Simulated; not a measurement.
# Ag4Ta2Se8K2, a composed functional: a self-consistent calculation at fixed positions

Program: an electronic-structure code (development build), plane waves with its own PAW datasets. The cell matches entry 1509660 of the Crystallography Open Database, at 0.979 times its volume per atom.

## Input

Lengths are in Å, energies in eV and positions fractional. Keys for the starting density, mixing and convergence are left out.

```yaml
crystal:
  lattice:
    - [-7.756154, 0.0, 0.0]
    - [0.0, 0.0, 5.690574]
    - [0.0, 9.436126, 2.845287]
  atoms:
    - { symbol: Ag, position: [0.75, 0.80683, 0.21514] }
    - { symbol: Ag, position: [0.25, 0.02197, 0.78486] }
    - { symbol: Ta, position: [0.75, 0.29605, 0.22026] }
    - { symbol: Ta, position: [0.25, 0.51631, 0.77974] }
    - { symbol: Se, position: [0.75, 0.43802, 0.42476] }
    - { symbol: Se, position: [0.25, 0.86278, 0.57524] }
    - { symbol: K, position: [0.75, 0.83527, 0.63326] }
    - { symbol: K, position: [0.25, 0.46853, 0.36674] }
    - { symbol: Se, position: [0.75, 0.64392, 0.0073] }
    - { symbol: Se, position: [0.25, 0.65122, 0.9927] }
    - { symbol: Ag, position: [0.0, 0.3881, 0.0] }
    - { symbol: Ag, position: [0.5, 0.3881, 0.0] }
    - { symbol: Se, position: [0.00584, 0.04716, 0.21884] }
    - { symbol: Se, position: [0.99416, 0.266, 0.78116] }
    - { symbol: Se, position: [0.49416, 0.04716, 0.21884] }
    - { symbol: Se, position: [0.50584, 0.266, 0.78116] }
kpoints:
  mp_grid: { grid: [3, 4, 2], shift: [0.5, 0.5, 0.0] }
magnetization:
  spin_polarized: false
scf:
  occupations: { method: fermi_dirac, width: 0.0579 }
  lower_state_search: "off"
hamiltonian:
  pseudopotentials: { kind: paw }
  xc: { exchange: { pbe: 0.11, rpbe: 0.89 }, correlation: pbesol }
basis:
  ecutwfc: 420
```

## Result

- Free energy: -97286.3365 eV per cell, -6080.3960 eV per atom (its zero depends on the PAW datasets)
- Energy extrapolated to zero smearing: -97286.3365 eV per cell
- Valence electrons: 248
- k-points at the start of the run: 8
- Spin: not polarised

Electrons near each atom are the smooth valence density's integral over a sphere (radii in Å: Ag 1.40, Ta 1.40, Se 1.40, K 1.40). The spheres may overlap, only waves up to 11 Å⁻¹ are summed, and the values aren't ionic charges.

| Atom | Electrons |
|---|---|
| Ag 1 | 18.48 |
| Ag 2 | 18.48 |
| Ta 3 | 11.49 |
| Ta 4 | 11.49 |
| Se 5 | 15.20 |
| Se 6 | 15.20 |
| K 7 | 7.80 |
| K 8 | 7.80 |
| Se 9 | 15.37 |
| Se 10 | 15.37 |
| Ag 11 | 18.49 |
| Ag 12 | 18.49 |
| Se 13 | 15.27 |
| Se 14 | 15.27 |
| Se 15 | 15.27 |
| Se 16 | 15.27 |

Long-wave Fourier components of the smooth valence density, as its integral over the cell times exp(-iG·r), in electrons:

| h k l | d, Å | Re | Im |
|---|---|---|---|
| 0 0 1 | 9.436 | 52.7 | 0.00 |
| 1 0 1 | 5.992 | 55.4 | 0.00 |
| 1 0 -1 | 5.992 | -55.4 | 0.00 |
| 0 1 0 | 5.448 | -16.2 | -20.7 |
| 0 1 1 | 5.448 | -16.2 | -20.7 |
| 0 0 2 | 4.718 | -23.3 | 0.00 |
| 1 1 0 | 4.458 | 2.37 | -16.1 |
| 1 1 1 | 4.458 | -2.37 | 16.1 |
| 1 -1 0 | 4.458 | -2.37 | -16.1 |
| 1 -1 -1 | 4.458 | 2.37 | 16.1 |
| 0 1 2 | 4.220 | -39.7 | -4.16 |
| 0 1 -1 | 4.220 | -39.7 | -4.16 |
| 1 0 2 | 4.031 | 12.2 | 0.00 |
| 1 0 -2 | 4.031 | -12.2 | 0.00 |

This state isn't known to be the ground state.
